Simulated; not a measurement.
# NaF6P, a composed functional: a self-consistent calculation at fixed positions

Program: an electronic-structure code (development build), plane waves with its own PAW datasets. The cell is strained, with displaced atoms. It was generated, and needn't be a real material.

## Input

Lengths are in Å, energies in eV and positions fractional. Keys for the starting density, mixing and convergence are left out.

```yaml
crystal:
  lattice:
    - [-0.035881, 3.899354, 3.978387]
    - [3.677037, 0.130947, 3.81156]
    - [3.787196, 3.842685, 0.020788]
  atoms:
    - { symbol: Na, position: [0.506254, 0.490619, 0.508964] }
    - { symbol: F, position: [0.80533, 0.179735, 0.241547] }
    - { symbol: F, position: [0.197029, 0.788808, 0.214037] }
    - { symbol: F, position: [0.221153, 0.773302, 0.797286] }
    - { symbol: F, position: [0.789498, 0.196852, 0.793889] }
    - { symbol: F, position: [0.221397, 0.195968, 0.794804] }
    - { symbol: F, position: [0.802358, 0.77372, 0.211298] }
    - { symbol: P, position: [0.980637, 0.994084, 0.028315] }
kpoints:
  mp_grid: { grid: [2, 3, 2], shift: [0, 0, 0] }
magnetization:
  spin_polarized: false
scf:
  occupations: { method: gaussian, width: 0.0361 }
hamiltonian:
  pseudopotentials: { kind: paw }
  xc: { preset: r2scan0, exx: 0.054 }
basis:
  ecutwfc: 500
```

## Result

The hybrid ran on the mesh above. Its free energy and density were then corrected to a 4×4×4 mesh, by adding the change that an r2SCAN run showed between the two meshes.

- Free energy: -7110.9896 eV per cell, -888.8737 eV per atom (its zero depends on the PAW datasets)
- Valence electrons: 56
- k-points at the start of the run: 8
- Spin: not polarised

Electrons near each atom are the smooth valence density's integral over a sphere (radii in Å: Na 1.40, F 0.96, P 1.39). The spheres may overlap, only waves up to 11 Å⁻¹ are summed, and the values aren't ionic charges.

| Atom | Electrons |
|---|---|
| Na 1 | 8.48 |
| F 2 | 6.95 |
| F 3 | 6.95 |
| F 4 | 6.84 |
| F 5 | 6.86 |
| F 6 | 6.81 |
| F 7 | 6.92 |
| P 8 | 11.47 |

Long-wave Fourier components of the smooth valence density, as its integral over the cell times exp(-iG·r), in electrons:

| h k l | d, Å | Re | Im |
|---|---|---|---|
| 1 0 0 | 4.497 | 5.16 | 0.08 |
| 1 1 1 | 4.444 | 3.73 | 0.30 |
| 0 0 1 | 4.415 | 3.61 | -0.29 |
| 0 1 0 | 4.246 | 5.14 | 0.68 |
| 1 1 0 | 3.879 | 22.9 | 2.11 |
| 1 0 1 | 3.801 | 22.7 | -4.59 |
| 0 1 1 | 3.747 | 22.5 | 0.62 |
| 2 1 1 | 2.785 | -0.27 | -2.12 |
| 1 0 -1 | 2.749 | -0.67 | 1.29 |
| 1 1 2 | 2.697 | -0.83 | 0.36 |
| 0 1 -1 | 2.650 | -0.57 | 2.04 |
| 1 2 1 | 2.644 | -0.49 | -0.42 |
| 1 -1 0 | 2.641 | 0.37 | -0.27 |
| 2 1 0 | 2.381 | -6.87 | 1.00 |

This state isn't known to be the ground state.
